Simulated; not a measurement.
# Sm3NIn, r2SCAN: a self-consistent calculation at fixed positions

Program: an electronic-structure code (development build), plane waves with its own PAW datasets. The cell is strained, with displaced atoms. It was generated, and needn't be a real material.

## Input

Lengths are in Å, energies in eV and positions fractional. Keys for the starting density, mixing and convergence are left out.

```yaml
crystal:
  lattice:
    - [4.87694, -0.035883, 0.081924]
    - [-0.035883, 4.932615, -0.020453]
    - [0.081924, -0.020453, 4.88057]
  atoms:
    - { symbol: Sm, position: [0.513606, 0.463323, 0.009826] }
    - { symbol: Sm, position: [0.995452, 0.474087, 0.516918] }
    - { symbol: Sm, position: [0.501697, 0.002892, 0.482204] }
    - { symbol: "N", position: [0.547869, 0.570209, 0.519437] }
    - { symbol: In, position: [0.953067, 0.966811, 0.961288] }
kpoints:
  mp_grid: { grid: [4, 4, 4], shift: [0.5, 0.5, 0.5] }
magnetization:
  spin_polarized: false
scf:
  occupations: { method: fermi_dirac, width: 0.0351 }
  lower_state_search: standard
hamiltonian:
  pseudopotentials: { kind: paw }
  xc: r2scan
basis:
  ecutwfc: 500
```

## Result

- Free energy: -30760.0877 eV per cell, -6152.0175 eV per atom (its zero depends on the PAW datasets)
- Energy extrapolated to zero smearing: -30760.0516 eV per cell
- Valence electrons: 66
- k-points at the start of the run: 32
- Spin: not polarised

Electrons near each atom are the smooth valence density's integral over a sphere (radii in Å: Sm 1.40, N 1.02, In 1.40). The spheres may overlap, only waves up to 11 Å⁻¹ are summed, and the values aren't ionic charges.

| Atom | Electrons |
|---|---|
| Sm 1 | 13.78 |
| Sm 2 | 13.84 |
| Sm 3 | 13.89 |
| N 4 | 4.92 |
| In 5 | 11.58 |

Long-wave Fourier components of the smooth valence density, as the integral over the cell of the density times exp(-iG·r), in electrons:

| h k l | d, Å | Re | Im |
|---|---|---|---|
| 0 1 0 | 4.932 | -5.52 | -0.90 |
| 0 0 1 | 4.878 | -6.36 | 2.26 |
| 1 0 0 | 4.875 | -6.40 | 5.95 |
| 1 0 1 | 3.507 | 1.15 | 6.01 |
| 1 -1 0 | 3.492 | 2.06 | -0.52 |
| 0 1 -1 | 3.482 | 2.54 | -0.49 |
| 0 1 1 | 3.455 | 1.32 | -0.36 |
| 1 1 0 | 3.442 | 0.65 | 1.29 |
| 1 0 -1 | 3.392 | 2.53 | -2.52 |
| 1 -1 1 | 2.880 | 27.5 | -1.77 |
| 1 1 1 | 2.837 | 27.6 | 9.52 |
| 1 -1 -1 | 2.801 | 27.7 | -5.02 |
| 1 1 -1 | 2.789 | 27.6 | 6.62 |
| 0 2 0 | 2.466 | 27.4 | 5.30 |

This state isn't known to be the ground state. Spin polarisation was switched off, and a magnetic state may lie much lower.
